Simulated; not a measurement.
# In2Al2O2C2, r2SCAN: a self-consistent calculation at fixed positions

Program: an electronic-structure code (development build), plane waves with its own PAW datasets. The cell is a known structure type with other elements put in, then strained and with its atoms displaced. It was generated, and needn't be a real material.

## Input

Lengths are in Å, energies in eV and positions fractional. Keys for the starting density, mixing and convergence are left out.

```yaml
crystal:
  lattice:
    - [1.573142, 2.832715, -0.028846]
    - [-1.703212, 2.907811, 0.031512]
    - [-0.142513, -1.908768, 10.453836]
  atoms:
    - { symbol: In, position: [0.004651, 0.005823, 0.99881] }
    - { symbol: In, position: [0.526394, 0.492532, 0.503682] }
    - { symbol: Al, position: [0.736884, 0.728505, 0.217041] }
    - { symbol: Al, position: [0.259208, 0.279877, 0.779303] }
    - { symbol: O, position: [0.194866, 0.192268, 0.594895] }
    - { symbol: O, position: [0.801638, 0.796845, 0.403434] }
    - { symbol: C, position: [0.623177, 0.607925, 0.853999] }
    - { symbol: C, position: [0.413061, 0.363098, 0.138914] }
kpoints:
  mp_grid: { grid: [6, 6, 2], shift: [0.0, 0.0, 0.0] }
magnetization:
  spin_polarized: false
scf:
  occupations: { method: cold, width: 0.0406 }
  lower_state_search: "off"
hamiltonian:
  pseudopotentials: { kind: paw }
  xc: r2scan
basis:
  ecutwfc: 500
```

## Result

- Free energy: -13945.3700 eV per cell, -1743.1713 eV per atom (its zero depends on the PAW datasets)
- Energy extrapolated to zero smearing: -13945.3699 eV per cell
- Valence electrons: 52
- k-points at the start of the run: 40
- Spin: not polarised

Electrons near each atom are the smooth valence density's integral over a sphere (radii in Å: In 1.40, Al 1.40, O 0.95, C 1.06). The spheres may overlap, only waves up to 11 Å⁻¹ are summed, and the values aren't ionic charges.

| Atom | Electrons |
|---|---|
| In 1 | 11.59 |
| In 2 | 11.77 |
| Al 3 | 2.71 |
| Al 4 | 2.80 |
| O 5 | 5.83 |
| O 6 | 5.78 |
| C 7 | 3.92 |
| C 8 | 3.91 |

Long-wave Fourier components of the smooth valence density, as its integral over the cell times exp(-iG·r), in electrons:

| h k l | d, Å | Re | Im |
|---|---|---|---|
| 0 0 1 | 10.450 | -3.72 | 0.45 |
| 0 0 2 | 5.225 | 20.2 | -0.40 |
| 0 0 3 | 3.483 | -4.00 | 0.40 |
| 0 1 0 | 2.896 | -0.80 | -0.85 |
| 1 1 -1 | 2.856 | -0.62 | 0.41 |
| 0 1 -1 | 2.835 | 7.08 | 0.06 |
| 1 1 0 | 2.821 | 7.42 | -1.64 |
| 1 0 0 | 2.770 | -0.75 | 1.40 |
| 1 0 -1 | 2.760 | 6.35 | -1.28 |
| 0 1 1 | 2.748 | 12.3 | -0.48 |
| 1 1 -2 | 2.694 | 12.2 | -0.68 |
| 0 0 4 | 2.612 | 3.61 | -0.88 |
| 1 1 1 | 2.608 | 11.7 | 0.96 |
| 1 0 1 | 2.602 | 11.7 | -0.94 |

This state isn't known to be the ground state.
